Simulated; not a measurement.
# Br8Ba4, r2SCAN: a self-consistent calculation at fixed positions

Program: an electronic-structure code (development build), plane waves with its own PAW datasets. The cell is a known structure type with other elements put in, at an estimated volume. It was generated, and needn't be a real material.

## Input

Lengths are in Å, energies in eV and positions fractional. Keys for the starting density, mixing and convergence are left out.

```yaml
crystal:
  lattice:
    - [8.289387, 0.0, 0.0]
    - [0.0, 4.927921, 0.0]
    - [0.0, 0.0, 9.936673]
  atoms:
    - { symbol: Br, position: [0.1393, 0.25, 0.4265] }
    - { symbol: Br, position: [0.3607, 0.75, 0.9265] }
    - { symbol: Br, position: [0.6393, 0.25, 0.0735] }
    - { symbol: Br, position: [0.8607, 0.75, 0.5735] }
    - { symbol: Ba, position: [0.2366, 0.25, 0.1215] }
    - { symbol: Ba, position: [0.2634, 0.75, 0.6215] }
    - { symbol: Ba, position: [0.7366, 0.25, 0.3785] }
    - { symbol: Ba, position: [0.7634, 0.75, 0.8785] }
    - { symbol: Br, position: [0.029, 0.25, 0.8387] }
    - { symbol: Br, position: [0.471, 0.75, 0.3387] }
    - { symbol: Br, position: [0.529, 0.25, 0.6613] }
    - { symbol: Br, position: [0.971, 0.75, 0.1613] }
kpoints:
  mp_grid: { grid: [2, 4, 2], shift: [0.5, 0.5, 0.0] }
magnetization:
  spin_polarized: false
scf:
  occupations: { method: fermi_dirac }
  lower_state_search: "off"
hamiltonian:
  pseudopotentials: { kind: paw }
  xc: r2scan
basis:
  ecutwfc: 500
```

## Result

- Free energy: -46231.1337 eV per cell, -3852.5945 eV per atom (its zero depends on the PAW datasets)
- Energy extrapolated to zero smearing: -46231.1337 eV per cell
- Valence electrons: 96
- k-points at the start of the run: 4
- Spin: not polarised

Electrons near each atom are the smooth valence density's integral over a sphere (radii in Å: Br 1.40, Ba 1.40). The spheres may overlap, only waves up to 11 Å⁻¹ are summed, and the values aren't ionic charges.

| Atom | Electrons |
|---|---|
| Br 1 | 6.17 |
| Br 2 | 6.17 |
| Br 3 | 6.17 |
| Br 4 | 6.17 |
| Ba 5 | 7.31 |
| Ba 6 | 7.31 |
| Ba 7 | 7.31 |
| Ba 8 | 7.31 |
| Br 9 | 6.13 |
| Br 10 | 6.13 |
| Br 11 | 6.13 |
| Br 12 | 6.13 |

Long-wave Fourier components of the smooth valence density, as its integral over the cell times exp(-iG·r), in electrons:

| h k l | d, Å | Re | Im |
|---|---|---|---|
| 1 0 1 | 6.365 | 0.52 | 0.00 |
| 1 0 -1 | 6.365 | 0.52 | 0.00 |
| 0 0 2 | 4.968 | 4.63 | 0.00 |
| 0 1 1 | 4.415 | -7.97 | 0.00 |
| 0 1 -1 | 4.415 | 7.97 | 0.00 |
| 1 0 2 | 4.261 | -7.36 | 0.00 |
| 1 0 -2 | 4.261 | 7.36 | 0.00 |
| 2 0 0 | 4.145 | -7.38 | 0.00 |
| 1 1 1 | 3.897 | -4.30 | 0.00 |
| 1 1 -1 | 3.897 | -4.30 | 0.00 |
| 1 -1 1 | 3.897 | 4.30 | 0.00 |
| 1 -1 -1 | 3.897 | 4.30 | 0.00 |
| 2 0 1 | 3.825 | -4.69 | 0.00 |
| 2 0 -1 | 3.825 | 4.69 | 0.00 |

This state isn't known to be the ground state.
